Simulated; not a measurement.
# Pt7Sb4Sm3, PBE: a self-consistent calculation at fixed positions

Program: an electronic-structure code (development build), plane waves with its own PAW datasets. The cell is strained, with displaced atoms. It was generated, and needn't be a real material.

## Input

Lengths are in Å, energies in eV and positions fractional. Keys for the starting density, mixing and convergence are left out.

```yaml
crystal:
  lattice:
    - [-0.001095, 4.204492, -0.061622]
    - [8.151677, -2.104347, 0.358912]
    - [-2.050563, 2.218776, -8.102236]
  atoms:
    - { symbol: Pt, position: [0.018325, 0.691845, 0.66434] }
    - { symbol: Pt, position: [0.008515, 0.289066, 0.32792] }
    - { symbol: Sb, position: [0.148949, 0.327952, 0.986846] }
    - { symbol: Sb, position: [0.798877, 0.656995, 0.017961] }
    - { symbol: Pt, position: [0.36023, 0.568113, 0.847544] }
    - { symbol: Pt, position: [0.667464, 0.407184, 0.166553] }
    - { symbol: Sm, position: [0.180219, 0.660483, 0.316029] }
    - { symbol: Sm, position: [0.826132, 0.347608, 0.68784] }
    - { symbol: Pt, position: [0.498744, 0.509398, 0.499549] }
    - { symbol: Sm, position: [0.52398, 0.001806, 0.999993] }
    - { symbol: Sb, position: [0.330397, 0.125917, 0.418257] }
    - { symbol: Sb, position: [0.638779, 0.866668, 0.584986] }
    - { symbol: Pt, position: [0.15711, 0.056268, 0.72366] }
    - { symbol: Pt, position: [0.829907, 0.930437, 0.28645] }
kpoints:
  mp_grid: { grid: [5, 3, 3], shift: [0.5, 0.5, 0.0] }
magnetization:
  spin_polarized: false
scf:
  occupations: { method: fermi_dirac }
  lower_state_search: "off"
hamiltonian:
  pseudopotentials: { kind: paw }
  xc: pbe
basis:
  ecutwfc: 420
```

## Result

- Free energy: -138328.5214 eV per cell, -9880.6087 eV per atom (its zero depends on the PAW datasets)
- Energy extrapolated to zero smearing: -138327.3030 eV per cell
- Valence electrons: 234
- k-points at the start of the run: 23
- Spin: not polarised

Electrons near each atom are the smooth valence density's integral over a sphere (radii in Å: Pt 1.40, Sb 1.40, Sm 1.40). The spheres may overlap, only waves up to 11 Å⁻¹ are summed, and the values aren't ionic charges.

| Atom | Electrons |
|---|---|
| Pt 1 | 17.14 |
| Pt 2 | 17.12 |
| Sb 3 | 13.60 |
| Sb 4 | 13.45 |
| Pt 5 | 17.36 |
| Pt 6 | 17.41 |
| Sm 7 | 13.89 |
| Sm 8 | 13.90 |
| Pt 9 | 17.13 |
| Sm 10 | 13.65 |
| Sb 11 | 13.34 |
| Sb 12 | 13.36 |
| Pt 13 | 17.14 |
| Pt 14 | 17.17 |

Long-wave Fourier components of the smooth valence density, as its integral over the cell times exp(-iG·r), in electrons:

| h k l | d, Å | Re | Im |
|---|---|---|---|
| 0 0 1 | 7.980 | -15.1 | -1.07 |
| 0 1 0 | 7.819 | -21.7 | -0.58 |
| 0 1 -1 | 6.605 | 4.61 | -2.57 |
| 0 1 1 | 4.927 | -22.0 | -5.03 |
| 0 1 -2 | 4.052 | -16.9 | 0.70 |
| 1 -1 1 | 4.026 | -0.93 | 1.42 |
| 0 0 2 | 3.990 | -8.74 | 1.50 |
| 0 2 -1 | 3.989 | -13.1 | -4.85 |
| 1 0 0 | 3.985 | 8.45 | 1.40 |
| 0 2 0 | 3.910 | 15.2 | -1.29 |
| 1 0 1 | 3.898 | 11.6 | 3.89 |
| 1 -1 0 | 3.835 | 12.3 | 4.67 |
| 1 -1 2 | 3.394 | -21.5 | 12.3 |
| 1 -2 1 | 3.328 | -7.33 | -5.11 |

This state isn't known to be the ground state.
